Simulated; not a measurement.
# Cd, r2SCAN: a self-consistent calculation at fixed positions

Program: an electronic-structure code (development build), plane waves with its own PAW datasets. The cell is a known structure type with other elements put in, then strained and with its atoms displaced. It was generated, and needn't be a real material.

## Input

Lengths are in Å, energies in eV and positions fractional. Keys for the starting density, mixing and convergence are left out.

```yaml
crystal:
  lattice:
    - [1.689761, 1.035793, 2.227256]
    - [-1.671749, 1.057345, 2.203622]
    - [0.02767, -1.900189, 2.12899]
  atoms:
    - { symbol: Cd, position: [0.957009, 0.002796, 0.051841] }
kpoints:
  mp_grid: { grid: [7, 7, 7], shift: [0.5, 0.5, 0.5] }
magnetization:
  spin_polarized: false
scf:
  occupations: { method: fermi_dirac }
  lower_state_search: "off"
hamiltonian:
  pseudopotentials: { kind: paw }
  xc: r2scan
basis:
  ecutwfc: 500
```

## Result

- Free energy: -8268.1087 eV per cell, -8268.1087 eV per atom (its zero depends on the PAW datasets)
- Energy extrapolated to zero smearing: -8268.1033 eV per cell
- Valence electrons: 20
- k-points at the start of the run: 172
- Spin: not polarised

Electrons near each atom are the smooth valence density's integral over a sphere (radii in Å: Cd 1.40). The spheres may overlap, only waves up to 11 Å⁻¹ are summed, and the values aren't ionic charges.

| Atom | Electrons |
|---|---|
| Cd 1 | 18.78 |

Long-wave Fourier components of the smooth valence density, as its integral over the cell times exp(-iG·r), in electrons:

| h k l | d, Å | Re | Im |
|---|---|---|---|
| 0 1 0 | 2.696 | 12.4 | -0.22 |
| 1 0 0 | 2.695 | 12.0 | 3.32 |
| 0 0 1 | 2.627 | 11.5 | -3.89 |
| 1 1 0 | 2.256 | 10.2 | 2.64 |
| 1 1 1 | 2.184 | 10.2 | -0.74 |
| 1 0 1 | 2.168 | 10.1 | -0.56 |
| 0 1 1 | 2.129 | 9.35 | -3.34 |
| 0 1 -1 | 1.704 | 7.03 | 2.24 |
| 1 0 -1 | 1.685 | 6.00 | 4.07 |
| 1 -1 0 | 1.681 | 6.92 | 2.05 |
| 1 1 -1 | 1.454 | 4.60 | 3.00 |
| 2 1 1 | 1.452 | 5.39 | 1.08 |
| 1 2 1 | 1.440 | 5.38 | -0.49 |
| 1 -1 1 | 1.427 | 5.26 | -0.20 |

This state isn't known to be the ground state.
